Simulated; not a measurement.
# FeCo, LDA: a self-consistent calculation at fixed positions

Program: an electronic-structure code (development build), plane waves with its own PAW datasets. The cell is a known structure type with other elements put in, at an estimated volume. It was generated, and needn't be a real material.

## Input

Lengths are in Å, energies in eV and positions fractional. Keys for the starting density, mixing and convergence are left out.

```yaml
crystal:
  lattice:
    - [2.574804, 0.0, 0.0]
    - [0.0, 2.574804, 0.0]
    - [0.0, 0.0, 3.64132274]
  atoms:
    - { symbol: Fe, position: [0.0, 0.0, 0.0], spin: 3.93, spin_axis: [0.0, 0.0, 1.0] }
    - { symbol: Co, position: [0.5, 0.5, 0.5], spin: 2.95, spin_axis: [0.82733, 0.0, -0.56172] }
kpoints:
  mp_grid: { grid: [7, 7, 5], shift: [0.5, 0.5, 0.0] }
magnetization:
  noncollinear: true
  spin_orbit: false
scf:
  occupations: { method: fermi_dirac }
hamiltonian:
  pseudopotentials: { kind: paw }
  xc: lda
basis:
  ecutwfc: 420
```

## Result

The moments were held by a constraint that the input above leaves out: spin_locking {"lock_directions": true}.

- Free energy: -9482.1103 eV per cell, -4741.0552 eV per atom (its zero depends on the PAW datasets)
- Energy extrapolated to zero smearing: -9482.0421 eV per cell
- Valence electrons: 33
- k-points at the start of the run: 30
- Spin: spinor wavefunctions
- Total spin moment of the cell: about (0.0, 0.0, 2.3) μB

Electrons near each atom are the smooth valence density's integral over a sphere (radii in Å: Fe 1.40, Co 1.39). The spheres may overlap, only waves up to 11 Å⁻¹ are summed, and the values aren't ionic charges. The spin moments are the program's own, under a smooth weight round each atom that overlaps its neighbours', so an atom can show some of a neighbour's spin and they needn't add up to the total.

| Atom | Electrons | Spin moment (x, y, z), μB |
|---|---|---|
| Fe 1 | 15.84 | 0.00, 0.00, 2.25 |
| Co 2 | 16.82 | 0.00, 0.00, 0.04 |

Long-wave Fourier components of the smooth valence density, as its integral over the cell times exp(-iG·r), in electrons:

| h k l | d, Å | Re | Im |
|---|---|---|---|
| 0 0 1 | 3.641 | -1.16 | 0.00 |
| 0 1 0 | 2.575 | -1.20 | 0.00 |
| 1 0 0 | 2.575 | -1.20 | 0.00 |
| 0 1 1 | 2.102 | 18.7 | 0.00 |
| 0 1 -1 | 2.102 | 18.7 | 0.00 |
| 1 0 1 | 2.102 | 18.7 | 0.00 |
| 1 0 -1 | 2.102 | 18.7 | 0.00 |
| 0 0 2 | 1.821 | 16.3 | 0.00 |
| 1 1 0 | 1.821 | 16.3 | 0.00 |
| 1 -1 0 | 1.821 | 16.3 | 0.00 |
| 1 1 1 | 1.628 | -1.16 | 0.00 |
| 1 1 -1 | 1.628 | -1.16 | 0.00 |
| 1 -1 1 | 1.628 | -1.16 | 0.00 |
| 1 -1 -1 | 1.628 | -1.16 | 0.00 |
